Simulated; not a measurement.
# Se6Gd2Ba2Au2, a composed functional: a self-consistent calculation at fixed positions

Program: an electronic-structure code (development build), plane waves with its own PAW datasets. The cell is strained, with displaced atoms. It was generated, and needn't be a real material.

## Input

Lengths are in Å, energies in eV and positions fractional. Keys for the starting density, mixing and convergence are left out.

```yaml
crystal:
  lattice:
    - [4.162335, 0.109067, -0.014934]
    - [1.899441, -7.194491, 0.221445]
    - [0.037786, 0.347608, -10.692286]
  atoms:
    - { symbol: Se, position: [0.320825, 0.282235, 0.954086] }
    - { symbol: Se, position: [0.669561, 0.709558, 0.453031] }
    - { symbol: Se, position: [0.664785, 0.707758, 0.055061] }
    - { symbol: Se, position: [0.365442, 0.279867, 0.554654] }
    - { symbol: Gd, position: [0.002647, 0.991586, 0.999395] }
    - { symbol: Gd, position: [0.021341, 0.970006, 0.49308] }
    - { symbol: Ba, position: [0.747436, 0.475189, 0.753316] }
    - { symbol: Ba, position: [0.256878, 0.50709, 0.246256] }
    - { symbol: Se, position: [0.090436, 0.842579, 0.758071] }
    - { symbol: Se, position: [0.922312, 0.169463, 0.252148] }
    - { symbol: Au, position: [0.463572, 0.064716, 0.754413] }
    - { symbol: Au, position: [0.517355, 0.939311, 0.270356] }
kpoints:
  mp_grid: { grid: [5, 3, 2], shift: [0.5, 0.0, 0.5] }
magnetization:
  spin_polarized: false
scf:
  occupations: { method: methfessel_paxton, width: 0.0208 }
  lower_state_search: "off"
hamiltonian:
  pseudopotentials: { kind: paw }
  xc: { exchange: { b88: 0.55, slater: 0.45 }, correlation: pbesol }
basis:
  ecutwfc: 420
```

## Result

- Free energy: -88799.4793 eV per cell, -7399.9566 eV per atom (its zero depends on the PAW datasets)
- Energy extrapolated to zero smearing: -88799.4780 eV per cell
- Valence electrons: 190
- k-points at the start of the run: 15
- Spin: not polarised

Electrons near each atom are the smooth valence density's integral over a sphere (radii in Å: Se 1.40, Gd 1.40, Ba 1.40, Au 1.40). The spheres may overlap, only waves up to 11 Å⁻¹ are summed, and the values aren't ionic charges.

| Atom | Electrons |
|---|---|
| Se 1 | 15.04 |
| Se 2 | 15.07 |
| Se 3 | 14.99 |
| Se 4 | 14.97 |
| Gd 5 | 15.83 |
| Gd 6 | 15.84 |
| Ba 7 | 7.34 |
| Ba 8 | 7.36 |
| Se 9 | 15.11 |
| Se 10 | 15.06 |
| Au 11 | 17.89 |
| Au 12 | 17.83 |

Long-wave Fourier components of the smooth valence density, as its integral over the cell times exp(-iG·r), in electrons:

| h k l | d, Å | Re | Im |
|---|---|---|---|
| 0 0 1 | 10.676 | -0.81 | -0.69 |
| 0 1 0 | 7.231 | 49.8 | 1.51 |
| 0 1 -1 | 6.172 | -9.05 | -3.68 |
| 0 1 1 | 5.817 | 5.59 | -1.69 |
| 0 0 2 | 5.338 | 1.38 | 5.73 |
| 0 1 -2 | 4.432 | -10.0 | -2.48 |
| 0 1 2 | 4.169 | -14.7 | 11.2 |
| 1 0 0 | 4.051 | -7.54 | -3.45 |
| 1 1 0 | 3.943 | -14.5 | -1.99 |
| 1 0 1 | 3.816 | 24.9 | -2.69 |
| 1 0 -1 | 3.760 | -16.2 | -0.50 |
| 1 1 -1 | 3.715 | 19.3 | -2.21 |
| 1 1 1 | 3.684 | -19.3 | -0.99 |
| 0 2 0 | 3.615 | -3.82 | 4.32 |

This state isn't known to be the ground state.
